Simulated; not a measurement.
# Pd3F, a composed functional +U: a self-consistent calculation at fixed positions

Program: an electronic-structure code (development build), plane waves with its own PAW datasets. The cell is a known structure type with other elements put in, at an estimated volume. It was generated, and needn't be a real material.

## Input

Lengths are in Å, energies in eV and positions fractional. Keys for the starting density, mixing and convergence are left out.

```yaml
crystal:
  lattice:
    - [3.723676, 0.0, 0.0]
    - [0.0, 3.723676, 0.0]
    - [0.0, 0.0, 3.723676]
  atoms:
    - { symbol: Pd, position: [0.0, 0.5, 0.5] }
    - { symbol: Pd, position: [0.5, 0.0, 0.5] }
    - { symbol: Pd, position: [0.5, 0.5, 0.0] }
    - { symbol: F, position: [0.0, 0.0, 0.0] }
kpoints:
  mp_grid: { grid: [5, 5, 5], shift: [0.0, 0.0, 0.0] }
magnetization:
  spin_polarized: false
scf:
  occupations: { method: fermi_dirac }
  lower_state_search: "off"
hamiltonian:
  pseudopotentials: { kind: paw }
  xc: { exchange: { rpw86: 0.4, slater: 0.6 }, correlation: pbe }
  hubbard:
    projectors: all-electron-ortho-atomic
    sites: [{ species: Pd, l: d, u_eff: 3.93 }]
basis:
  ecutwfc: 420
```

## Result

- Free energy: -21438.4175 eV per cell, -5359.6044 eV per atom (its zero depends on the PAW datasets)
- Energy extrapolated to zero smearing: -21438.3561 eV per cell
- Valence electrons: 61
- k-points at the start of the run: 10
- Spin: not polarised

Electrons near each atom are the smooth valence density's integral over a sphere (radii in Å: Pd 1.40, F 0.96). The spheres may overlap, only waves up to 11 Å⁻¹ are summed, and the values aren't ionic charges.

| Atom | Electrons |
|---|---|
| Pd 1 | 17.40 |
| Pd 2 | 17.40 |
| Pd 3 | 17.40 |
| F 4 | 6.55 |

Eigenvalues of the Hubbard occupation matrices (for one spin):

- Pd 1 4d: 0.90 0.90 0.95 0.98 0.99
- Pd 2 4d: 0.90 0.90 0.95 0.98 0.99
- Pd 3 4d: 0.90 0.90 0.95 0.98 0.99

Long-wave Fourier components of the smooth valence density, as its integral over the cell times exp(-iG·r), in electrons:

| h k l | d, Å | Re | Im |
|---|---|---|---|
| 0 0 1 | 3.724 | -7.48 | 0.00 |
| 0 1 0 | 3.724 | -7.48 | 0.00 |
| 1 0 0 | 3.724 | -7.48 | 0.00 |
| 0 1 1 | 2.633 | -5.38 | 0.00 |
| 0 1 -1 | 2.633 | -5.38 | 0.00 |
| 1 0 1 | 2.633 | -5.38 | 0.00 |
| 1 0 -1 | 2.633 | -5.38 | 0.00 |
| 1 1 0 | 2.633 | -5.38 | 0.00 |
| 1 -1 0 | 2.633 | -5.38 | 0.00 |
| 1 1 1 | 2.150 | 28.9 | 0.00 |
| 1 1 -1 | 2.150 | 28.9 | 0.00 |
| 1 -1 1 | 2.150 | 28.9 | 0.00 |
| 1 -1 -1 | 2.150 | 28.9 | 0.00 |
| 0 0 2 | 1.862 | 23.5 | 0.00 |

This state isn't known to be the ground state.
